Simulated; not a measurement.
# Cu2Mo2O8, r2SCAN: a self-consistent calculation at fixed positions

Program: an electronic-structure code (development build), plane waves with its own PAW datasets. The cell is a known structure type with other elements put in, at an estimated volume. It was generated, and needn't be a real material.

## Input

Lengths are in Å, energies in eV and positions fractional. Keys for the starting density, mixing and convergence are left out.

```yaml
crystal:
  lattice:
    - [4.759982, 0.0, 0.0]
    - [0.741444, 5.860897, 0.0]
    - [-0.210289, -0.115026, 4.933763]
  atoms:
    - { symbol: Cu, position: [0.4962, 0.6621, 0.2362] }
    - { symbol: Cu, position: [0.5038, 0.3379, 0.7638] }
    - { symbol: Mo, position: [0.0166, 0.1745, 0.267] }
    - { symbol: Mo, position: [0.9834, 0.8255, 0.733] }
    - { symbol: O, position: [0.2481, 0.3556, 0.4171] }
    - { symbol: O, position: [0.7519, 0.6444, 0.5829] }
    - { symbol: O, position: [0.2243, 0.8769, 0.4324] }
    - { symbol: O, position: [0.7757, 0.1231, 0.5676] }
    - { symbol: O, position: [0.7293, 0.3859, 0.0956] }
    - { symbol: O, position: [0.2707, 0.6141, 0.9044] }
    - { symbol: O, position: [0.7845, 0.9036, 0.0512] }
    - { symbol: O, position: [0.2155, 0.0964, 0.9488] }
kpoints:
  mp_grid: { grid: [4, 3, 4], shift: [0.0, 0.0, 0.0] }
magnetization:
  spin_polarized: false
scf:
  occupations: { method: tetrahedron }
  lower_state_search: "off"
hamiltonian:
  pseudopotentials: { kind: paw }
  xc: r2scan
basis:
  ecutwfc: 500
```

## Result

- Free energy: -27744.1516 eV per cell, -2312.0126 eV per atom (its zero depends on the PAW datasets)
- Valence electrons: 114
- k-points at the start of the run: 26
- Spin: not polarised

Electrons near each atom are the smooth valence density's integral over a sphere (radii in Å: Cu 1.40, Mo 1.40, O 0.95). The spheres may overlap, only waves up to 11 Å⁻¹ are summed, and the values aren't ionic charges.

| Atom | Electrons |
|---|---|
| Cu 1 | 18.74 |
| Cu 2 | 18.74 |
| Mo 3 | 13.55 |
| Mo 4 | 13.55 |
| O 5 | 5.73 |
| O 6 | 5.73 |
| O 7 | 5.75 |
| O 8 | 5.75 |
| O 9 | 5.71 |
| O 10 | 5.71 |
| O 11 | 5.68 |
| O 12 | 5.68 |

Long-wave Fourier components of the smooth valence density, as the integral over the cell of the density times exp(-iG·r), in electrons:

| h k l | d, Å | Re | Im |
|---|---|---|---|
| 0 1 0 | 5.859 | -5.87 | 0.00 |
| 0 0 1 | 4.934 | 0.71 | 0.00 |
| 1 0 0 | 4.719 | -9.95 | 0.00 |
| 1 1 0 | 3.921 | 27.8 | 0.00 |
| 0 1 -1 | 3.818 | -9.58 | 0.00 |
| 0 1 1 | 3.731 | 5.82 | 0.00 |
| 1 0 -1 | 3.479 | -2.15 | 0.00 |
| 1 -1 0 | 3.470 | 28.3 | 0.00 |
| 1 0 1 | 3.345 | -7.70 | 0.00 |
| 1 1 -1 | 3.145 | 41.9 | 0.00 |
| 1 1 1 | 3.000 | -35.4 | 0.00 |
| 0 2 0 | 2.930 | -19.0 | 0.00 |
| 1 -1 -1 | 2.859 | -32.4 | 0.00 |
| 1 -1 1 | 2.818 | 34.5 | 0.00 |

This state isn't known to be the ground state.
